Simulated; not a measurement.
# PdF5, r2SCAN: a self-consistent calculation at fixed positions

Program: an electronic-structure code (development build), plane waves with its own PAW datasets. The cell is a known structure type with other elements put in, then strained and with its atoms displaced. It was generated, and needn't be a real material.

## Input

Lengths are in Å, energies in eV and positions fractional. Keys for the starting density, mixing and convergence are left out.

```yaml
crystal:
  lattice:
    - [-0.004659, -0.014044, 4.220212]
    - [3.049215, -3.030344, 2.116948]
    - [3.083974, 3.060444, -2.123742]
  atoms:
    - { symbol: Pd, position: [0.064417, 0.975829, 0.045029] }
    - { symbol: F, position: [0.063077, 0.136349, 0.347301] }
    - { symbol: F, position: [0.281846, 0.615192, 0.222185] }
    - { symbol: F, position: [0.842204, 0.818262, 0.606106] }
    - { symbol: F, position: [0.753448, 0.411023, 0.838592] }
    - { symbol: F, position: [0.470202, 0.00128, 0.999852] }
kpoints:
  mp_grid: { grid: [5, 4, 4], shift: [0.0, 0.5, 0.5] }
magnetization:
  spin_polarized: false
scf:
  occupations: { method: fermi_dirac }
  lower_state_search: "off"
hamiltonian:
  pseudopotentials: { kind: paw }
  xc: r2scan
basis:
  ecutwfc: 500
```

## Result

- Free energy: -11022.4622 eV per cell, -1837.0770 eV per atom (its zero depends on the PAW datasets)
- Energy extrapolated to zero smearing: -11022.3452 eV per cell
- Valence electrons: 53
- k-points at the start of the run: 40
- Spin: not polarised

Electrons near each atom are the smooth valence density's integral over a sphere (radii in Å: Pd 1.40, F 0.96). The spheres may overlap, only waves up to 11 Å⁻¹ are summed, and the values aren't ionic charges.

| Atom | Electrons |
|---|---|
| Pd 1 | 19.34 |
| F 2 | 7.10 |
| F 3 | 6.73 |
| F 4 | 6.57 |
| F 5 | 6.58 |
| F 6 | 6.66 |

Long-wave Fourier components of the smooth valence density, as its integral over the cell times exp(-iG·r), in electrons:

| h k l | d, Å | Re | Im |
|---|---|---|---|
| 0 0 1 | 4.338 | 15.4 | -5.79 |
| 0 1 0 | 4.295 | 16.4 | 3.86 |
| 1 0 -1 | 3.480 | 16.3 | -1.94 |
| 1 1 -1 | 3.477 | 10.3 | 1.94 |
| 1 1 0 | 3.473 | 12.6 | -6.18 |
| 1 0 0 | 3.455 | 13.1 | -3.14 |
| 0 1 1 | 3.067 | 9.36 | -5.46 |
| 0 1 -1 | 3.038 | 9.05 | 3.65 |
| 1 0 -2 | 2.308 | 4.50 | 2.29 |
| 1 1 -2 | 2.301 | -13.7 | -1.05 |
| 1 1 1 | 2.298 | 6.05 | -11.7 |
| 1 2 0 | 2.291 | -11.0 | -3.74 |
| 1 -1 -1 | 2.289 | -12.5 | -4.76 |
| 1 0 1 | 2.287 | -14.0 | -7.69 |

This state isn't known to be the ground state.
